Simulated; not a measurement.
# OsSc3C4, PBE: a self-consistent calculation at fixed positions

Program: an electronic-structure code (development build), plane waves with its own PAW datasets. The cell is a known structure type with other elements put in, then strained and with its atoms displaced. It was generated, and needn't be a real material.

## Input

Lengths are in Å, energies in eV and positions fractional. Keys for the starting density, mixing and convergence are left out.

```yaml
crystal:
  lattice:
    - [-0.010366, 4.430318, -0.015042]
    - [3.409464, -0.00797, 0.005409]
    - [1.689839, 2.231936, -6.120416]
  atoms:
    - { symbol: Os, position: [0.990556, 0.511032, 0.001232] }
    - { symbol: Sc, position: [0.505752, 0.007823, 0.997748] }
    - { symbol: Sc, position: [0.817963, 0.790914, 0.371895] }
    - { symbol: Sc, position: [0.199382, 0.193427, 0.625322] }
    - { symbol: C, position: [0.492177, 0.628879, 0.73664] }
    - { symbol: C, position: [0.782941, 0.652993, 0.755181] }
    - { symbol: C, position: [0.516685, 0.393984, 0.252634] }
    - { symbol: C, position: [0.22797, 0.369964, 0.249495] }
kpoints:
  mp_grid: { grid: [4, 6, 3], shift: [0.5, 0.0, 0.0] }
magnetization:
  spin_polarized: false
scf:
  occupations: { method: fermi_dirac }
  lower_state_search: "off"
hamiltonian:
  pseudopotentials: { kind: paw }
  xc: pbe
basis:
  ecutwfc: 420
```

## Result

- Free energy: -18798.4867 eV per cell, -2349.8108 eV per atom (its zero depends on the PAW datasets)
- Energy extrapolated to zero smearing: -18798.4298 eV per cell
- Valence electrons: 65
- k-points at the start of the run: 36
- Spin: not polarised

Electrons near each atom are the smooth valence density's integral over a sphere (radii in Å: Os 1.40, Sc 1.40, C 1.06). The spheres may overlap, only waves up to 11 Å⁻¹ are summed, and the values aren't ionic charges.

| Atom | Electrons |
|---|---|
| Os 1 | 15.20 |
| Sc 2 | 10.10 |
| Sc 3 | 9.86 |
| Sc 4 | 9.85 |
| C 5 | 4.30 |
| C 6 | 4.37 |
| C 7 | 4.44 |
| C 8 | 4.43 |

Long-wave Fourier components of the smooth valence density, as its integral over the cell times exp(-iG·r), in electrons:

| h k l | d, Å | Re | Im |
|---|---|---|---|
| 0 0 1 | 6.115 | 9.87 | -0.10 |
| 1 0 1 | 4.174 | 5.25 | 0.78 |
| 1 0 0 | 4.156 | 4.63 | 0.81 |
| 0 1 0 | 3.287 | -5.97 | 1.07 |
| 0 1 1 | 3.281 | -3.88 | 1.41 |
| 0 0 2 | 3.058 | 5.96 | -0.16 |
| 1 0 2 | 3.010 | -5.59 | 1.17 |
| 1 0 -1 | 2.990 | -4.45 | 1.62 |
| 1 -1 0 | 2.708 | 3.51 | -2.10 |
| 1 1 1 | 2.696 | 2.07 | 0.19 |
| 0 1 -1 | 2.619 | -6.00 | -0.82 |
| 0 1 2 | 2.611 | -6.95 | -0.46 |
| 1 -1 1 | 2.482 | -20.4 | -0.46 |
| 1 -1 -1 | 2.470 | -19.5 | -0.32 |

This state isn't known to be the ground state.
